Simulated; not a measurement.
# SrCoO2, a composed functional: a self-consistent calculation at fixed positions

Program: an electronic-structure code (development build), plane waves with its own PAW datasets. The cell is a known structure type with other elements put in, at an estimated volume. It was generated, and needn't be a real material.

## Input

Lengths are in Å, energies in eV and positions fractional. Keys for the starting density, mixing and convergence are left out.

```yaml
crystal:
  lattice:
    - [1.64709888, 2.85285672, 0.0]
    - [-1.64709888, 2.85285672, 0.0]
    - [0.0, -1.90190482, 5.48120473]
  atoms:
    - { symbol: Sr, position: [0.0, 0.0, 0.0], spin: 0.0 }
    - { symbol: Co, position: [0.5, 0.5, 0.5], spin: 3.0 }
    - { symbol: O, position: [0.2397, 0.2397, 0.7191], spin: 0.0 }
    - { symbol: O, position: [0.7603, 0.7603, 0.2809], spin: 0.0 }
kpoints:
  mp_grid: { grid: [6, 6, 4], shift: [0, 0, 0] }
magnetization:
  spin_polarized: true
scf:
  occupations: { method: fermi_dirac }
hamiltonian:
  pseudopotentials: { kind: paw }
  xc:
    exchange: pbe
    correlation: pbe
    exx: { coeff: 0.122, omega: 0.211 }
basis:
  ecutwfc: 420
```

## Result

- Free energy: -9807.0231 eV per cell, -2451.7558 eV per atom (its zero depends on the PAW datasets)
- Energy extrapolated to zero smearing: -9807.0231 eV per cell
- Valence electrons: 39
- k-points at the start of the run: 47
- Spin: collinear
- Total spin moment of the cell: about 3.0 μB

Electrons near each atom are the smooth valence density's integral over a sphere (radii in Å: Sr 1.40, Co 1.39, O 0.95). The spheres may overlap, only waves up to 11 Å⁻¹ are summed, and the values aren't ionic charges. The spin moments are the program's own, from other spheres that don't overlap.

| Atom | Electrons | Spin moment, μB |
|---|---|---|
| Sr 1 | 8.27 | 0.01 |
| Co 2 | 16.03 | 2.62 |
| O 3 | 5.67 | 0.14 |
| O 4 | 5.67 | 0.14 |

Long-wave Fourier components of the smooth valence density, as its integral over the cell times exp(-iG·r), in electrons:

| h k l | d, Å | Re | Im |
|---|---|---|---|
| 0 0 1 | 5.481 | -9.79 | 0.00 |
| 1 0 0 | 2.811 | -7.15 | 0.00 |
| 0 1 0 | 2.811 | -7.15 | 0.00 |
| 1 1 -1 | 2.811 | -7.17 | 0.00 |
| 0 0 2 | 2.741 | 8.07 | 0.00 |
| 1 0 -1 | 2.695 | 7.49 | 0.00 |
| 0 1 -1 | 2.695 | 7.49 | 0.00 |
| 1 1 0 | 2.695 | 7.53 | 0.00 |
| 1 0 1 | 2.344 | 21.2 | 0.00 |
| 0 1 1 | 2.344 | 21.2 | 0.00 |
| 1 1 -2 | 2.344 | 21.2 | 0.00 |
| 1 0 -2 | 2.155 | -5.33 | 0.00 |
| 0 1 -2 | 2.155 | -5.33 | 0.00 |
| 1 1 1 | 2.155 | -5.43 | 0.00 |

This state isn't known to be the ground state.
